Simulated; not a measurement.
# HgCu2S4, PBE with spin-orbit coupling: a self-consistent calculation at fixed positions

Program: an electronic-structure code (development build), plane waves with its own PAW datasets. The cell is a known structure type with other elements put in, at an estimated volume. It was generated, and needn't be a real material.

## Input

Lengths are in Å, energies in eV and positions fractional. Keys for the starting density, mixing and convergence are left out.

```yaml
crystal:
  lattice:
    - [0.0, 5.42775714, 0.0]
    - [5.42775714, 0.0, 0.0]
    - [2.71387806, 2.71387806, -5.04263555]
  atoms:
    - { symbol: Hg, position: [0.0, 0.0, 0.0] }
    - { symbol: Cu, position: [0.5, 0.5, 0.0], spin: 1, spin_axis: [0.42825, 0.42825, -0.79574] }
    - { symbol: Cu, position: [0.75, 0.25, 0.5], spin: 1, spin_axis: [0.42825, 0.42825, -0.79574] }
    - { symbol: S, position: [0.4049, 0.4092, 0.7252] }
    - { symbol: S, position: [0.5908, 0.1301, 0.2748] }
    - { symbol: S, position: [0.8699, 0.8656, 0.7252] }
    - { symbol: S, position: [0.1344, 0.5951, 0.2748] }
kpoints:
  mp_grid: { grid: [4, 4, 4], shift: [0.0, 0.0, 0.0] }
magnetization:
  noncollinear: true
  spin_orbit: true
scf:
  occupations: { method: fermi_dirac }
hamiltonian:
  pseudopotentials: { kind: paw_fr }
  xc: pbe
basis:
  ecutwfc: 420
```

## Result

- Free energy: -30712.7747 eV per cell, -4387.5392 eV per atom (its zero depends on the PAW datasets)
- Energy extrapolated to zero smearing: -30712.6539 eV per cell
- Valence electrons: 82
- k-points at the start of the run: 64
- Spin: spinor wavefunctions, with every site's spin moment under 0.01 μB

Electrons near each atom are the smooth valence density's integral over a sphere (radii in Å: Hg 1.40, Cu 1.40, S 1.32). The spheres may overlap, only waves up to 11 Å⁻¹ are summed, and the values aren't ionic charges.

| Atom | Electrons |
|---|---|
| Hg 1 | 18.64 |
| Cu 2 | 18.85 |
| Cu 3 | 18.85 |
| S 4 | 5.27 |
| S 5 | 5.27 |
| S 6 | 5.27 |
| S 7 | 5.27 |

Long-wave Fourier components of the smooth valence density, as its integral over the cell times exp(-iG·r), in electrons:

| h k l | d, Å | Re | Im |
|---|---|---|---|
| 0 0 1 | 5.043 | 13.8 | 0.00 |
| 0 1 0 | 4.779 | -1.94 | -16.6 |
| 1 0 0 | 4.779 | -1.94 | 16.6 |
| 0 1 1 | 4.779 | -1.94 | 16.6 |
| 1 0 1 | 4.779 | -1.94 | -16.6 |
| 1 -1 0 | 3.838 | 14.8 | 0.00 |
| 1 1 1 | 3.838 | 14.8 | 0.00 |
| 1 1 0 | 3.054 | 41.8 | 10.3 |
| 1 -1 1 | 3.054 | 41.8 | 10.3 |
| 1 -1 -1 | 3.054 | 41.8 | -10.3 |
| 1 1 2 | 3.054 | 41.8 | -10.3 |
| 0 1 -1 | 2.858 | -1.22 | 14.1 |
| 1 0 -1 | 2.858 | -1.22 | -14.1 |
| 0 1 2 | 2.858 | -1.22 | -14.1 |

This state isn't known to be the ground state.
